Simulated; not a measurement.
# CdI2, r2SCAN: a self-consistent calculation at fixed positions

Program: an electronic-structure code (development build), plane waves with its own PAW datasets. The cell is a known structure type with other elements put in, at an estimated volume. It was generated, and needn't be a real material.

## Input

Lengths are in Å, energies in eV and positions fractional. Keys for the starting density, mixing and convergence are left out.

```yaml
crystal:
  lattice:
    - [2.172215, 3.762386, 0.0]
    - [-2.172215, 3.762386, 0.0]
    - [0.0, -2.508254, 6.844764]
  atoms:
    - { symbol: Cd, position: [0.0, 0.0, 0.0] }
    - { symbol: I, position: [0.25, 0.25, 0.75] }
    - { symbol: I, position: [0.75, 0.75, 0.25] }
kpoints:
  mp_grid: { grid: [5, 5, 3], shift: [0.0, 0.0, 0.0] }
magnetization:
  spin_polarized: false
scf:
  occupations: { method: fermi_dirac }
  lower_state_search: "off"
hamiltonian:
  pseudopotentials: { kind: paw }
  xc: r2scan
basis:
  ecutwfc: 500
```

## Result

- Free energy: -23326.3880 eV per cell, -7775.4627 eV per atom (its zero depends on the PAW datasets)
- Energy extrapolated to zero smearing: -23326.3880 eV per cell
- Valence electrons: 54
- k-points at the start of the run: 24
- Spin: not polarised

Electrons near each atom are the smooth valence density's integral over a sphere (radii in Å: Cd 1.40, I 1.40). The spheres may overlap, only waves up to 11 Å⁻¹ are summed, and the values aren't ionic charges.

| Atom | Electrons |
|---|---|
| Cd 1 | 18.51 |
| I 2 | 15.10 |
| I 3 | 15.10 |

Long-wave Fourier components of the smooth valence density, as the integral over the cell of the density times exp(-iG·r), in electrons:

| h k l | d, Å | Re | Im |
|---|---|---|---|
| 0 0 1 | 6.845 | 18.2 | 0.00 |
| 1 0 0 | 3.701 | 15.1 | 0.00 |
| 1 1 -1 | 3.701 | 15.1 | 0.00 |
| 0 1 0 | 3.701 | 15.1 | 0.00 |
| 1 0 -1 | 3.533 | -8.23 | 0.00 |
| 0 1 -1 | 3.533 | -8.23 | 0.00 |
| 1 1 0 | 3.533 | -8.23 | 0.00 |
| 0 0 2 | 3.422 | -7.91 | 0.00 |
| 1 0 1 | 3.035 | 33.9 | 0.00 |
| 0 1 1 | 3.035 | 33.9 | 0.00 |
| 1 1 -2 | 3.035 | 33.9 | 0.00 |
| 1 0 -2 | 2.774 | 12.6 | 0.00 |
| 1 1 1 | 2.774 | 12.6 | 0.00 |
| 0 1 -2 | 2.774 | 12.6 | 0.00 |

This state isn't known to be the ground state.
